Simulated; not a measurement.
# C4Ge4Al2, PBE0: a self-consistent calculation at fixed positions

Program: an electronic-structure code (development build), plane waves with its own PAW datasets. The cell is a known structure type with other elements put in, at an estimated volume. It was generated, and needn't be a real material.

## Input

Lengths are in Å, energies in eV and positions fractional. Keys for the starting density, mixing and convergence are left out.

```yaml
crystal:
  lattice:
    - [6.048409, 0.0, 0.0]
    - [0.0, 6.048409, 0.0]
    - [0.0, 0.0, 3.697638]
  atoms:
    - { symbol: C, position: [0.17662, 0.67662, 0.5] }
    - { symbol: C, position: [0.32338, 0.17662, 0.5] }
    - { symbol: C, position: [0.82338, 0.32338, 0.5] }
    - { symbol: C, position: [0.67662, 0.82338, 0.5] }
    - { symbol: Ge, position: [0.6275, 0.1275, 0.0] }
    - { symbol: Ge, position: [0.8725, 0.6275, 0.0] }
    - { symbol: Ge, position: [0.3725, 0.8725, 0.0] }
    - { symbol: Ge, position: [0.1275, 0.3725, 0.0] }
    - { symbol: Al, position: [0.0, 0.0, 0.0] }
    - { symbol: Al, position: [0.5, 0.5, 0.0] }
kpoints:
  mp_grid: { grid: [2, 2, 3], shift: [0, 0, 0] }
magnetization:
  spin_polarized: false
scf:
  occupations: { method: fermi_dirac }
hamiltonian:
  pseudopotentials: { kind: paw }
  xc: pbe0
basis:
  ecutwfc: 420
```

## Result

The hybrid ran on the mesh above. Its free energy and density were then corrected to a 3×3×5 mesh, by adding the change that a PBE run showed between the two meshes.

- Free energy: -19239.2265 eV per cell, -1923.9226 eV per atom (its zero depends on the PAW datasets)
- Valence electrons: 78
- k-points at the start of the run: 6
- Spin: not polarised

Electrons near each atom are the smooth valence density's integral over a sphere (radii in Å: C 1.06, Ge 1.40, Al 1.40). The spheres may overlap, only waves up to 11 Å⁻¹ are summed, and the values aren't ionic charges.

| Atom | Electrons |
|---|---|
| C 1 | 3.18 |
| C 2 | 3.18 |
| C 3 | 3.18 |
| C 4 | 3.18 |
| Ge 5 | 13.29 |
| Ge 6 | 13.29 |
| Ge 7 | 13.29 |
| Ge 8 | 13.29 |
| Al 9 | 2.33 |
| Al 10 | 2.33 |

Long-wave Fourier components of the smooth valence density, as its integral over the cell times exp(-iG·r), in electrons:

| h k l | d, Å | Re | Im |
|---|---|---|---|
| 1 1 0 | 4.277 | -21.8 | 0.00 |
| 1 -1 0 | 4.277 | -21.8 | 0.00 |
| 0 0 1 | 3.698 | 33.9 | 0.00 |
| 0 2 0 | 3.024 | -5.80 | 0.00 |
| 2 0 0 | 3.024 | -5.80 | 0.00 |
| 1 1 1 | 2.797 | -15.7 | 0.00 |
| 1 1 -1 | 2.797 | -15.7 | 0.00 |
| 1 -1 1 | 2.797 | -15.7 | 0.00 |
| 1 -1 -1 | 2.797 | -15.7 | 0.00 |
| 1 2 0 | 2.705 | 20.4 | 0.00 |
| 1 -2 0 | 2.705 | -20.4 | 0.00 |
| 2 1 0 | 2.705 | -20.4 | 0.00 |
| 2 -1 0 | 2.705 | 20.4 | 0.00 |
| 0 2 1 | 2.341 | 2.73 | 0.00 |

This state isn't known to be the ground state.
